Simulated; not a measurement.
# Ir4Dy2Pd5Sr, PBE: a self-consistent calculation at fixed positions

Program: an electronic-structure code (development build), plane waves with its own PAW datasets. The cell is a stack of two films. It was generated, and needn't be a real material.

## Input

Lengths are in Å, energies in eV and positions fractional. Keys for the starting density, mixing and convergence are left out.

```yaml
crystal:
  lattice:
    - [5.417604, 0.022661, 0.034904]
    - [2.689175, -4.646642, 0.054715]
    - [0.062665, -0.077251, 9.768863]
  atoms:
    - { symbol: Ir, position: [0.091161, 0.656099, 0.084174] }
    - { symbol: Ir, position: [0.083005, 0.164992, 0.083458] }
    - { symbol: Ir, position: [0.243604, 0.846362, 0.298976] }
    - { symbol: Ir, position: [0.565724, 0.671925, 0.084144] }
    - { symbol: Dy, position: [0.576945, 0.174065, 0.248675] }
    - { symbol: Dy, position: [0.915993, 0.502819, 0.350004] }
    - { symbol: Pd, position: [0.735992, 0.37811, 0.849158] }
    - { symbol: Pd, position: [0.071723, 0.730083, 0.852005] }
    - { symbol: Pd, position: [0.891909, 0.569789, 0.611296] }
    - { symbol: Pd, position: [0.42246, 0.546635, 0.607264] }
    - { symbol: Pd, position: [0.91065, 0.039419, 0.612915] }
    - { symbol: Sr, position: [0.411796, 0.062396, 0.847671] }
kpoints:
  mp_grid: { grid: [4, 4, 2], shift: [0.5, 0.0, 0.5] }
magnetization:
  spin_polarized: false
scf:
  occupations: { method: fermi_dirac }
  lower_state_search: "off"
hamiltonian:
  pseudopotentials: { kind: paw }
  xc: pbe
basis:
  ecutwfc: 420
```

## Result

- Free energy: -107354.6359 eV per cell, -8946.2197 eV per atom (its zero depends on the PAW datasets)
- Energy extrapolated to zero smearing: -107353.7534 eV per cell
- Valence electrons: 208
- k-points at the start of the run: 16
- Spin: not polarised

Electrons near each atom are the smooth valence density's integral over a sphere (radii in Å: Ir 1.40, Dy 1.40, Pd 1.40, Sr 1.40). The spheres may overlap, only waves up to 11 Å⁻¹ are summed, and the values aren't ionic charges.

| Atom | Electrons |
|---|---|
| Ir 1 | 16.15 |
| Ir 2 | 16.06 |
| Ir 3 | 15.93 |
| Ir 4 | 16.04 |
| Dy 5 | 17.91 |
| Dy 6 | 18.01 |
| Pd 7 | 17.23 |
| Pd 8 | 17.41 |
| Pd 9 | 17.33 |
| Pd 10 | 17.16 |
| Pd 11 | 17.20 |
| Sr 12 | 8.18 |

Long-wave Fourier components of the smooth valence density, as its integral over the cell times exp(-iG·r), in electrons:

| h k l | d, Å | Re | Im |
|---|---|---|---|
| 0 0 1 | 9.767 | 11.8 | -5.55 |
| 0 0 2 | 4.884 | -15.5 | -21.9 |
| 1 0 0 | 4.700 | 28.1 | 8.49 |
| 1 1 0 | 4.665 | 21.9 | -5.39 |
| 0 1 0 | 4.657 | -27.5 | 17.3 |
| 1 1 1 | 4.242 | -8.37 | 10.6 |
| 1 0 1 | 4.241 | -16.7 | -3.21 |
| 0 1 1 | 4.230 | 4.30 | -9.03 |
| 1 0 -1 | 4.230 | 9.91 | -21.7 |
| 1 1 -1 | 4.179 | 8.52 | -21.1 |
| 0 1 -1 | 4.178 | 10.9 | 12.8 |
| 1 1 2 | 3.406 | -2.68 | -22.7 |
| 0 1 2 | 3.398 | -4.52 | 11.3 |
| 1 0 2 | 3.392 | 10.4 | -2.96 |

This state isn't known to be the ground state.
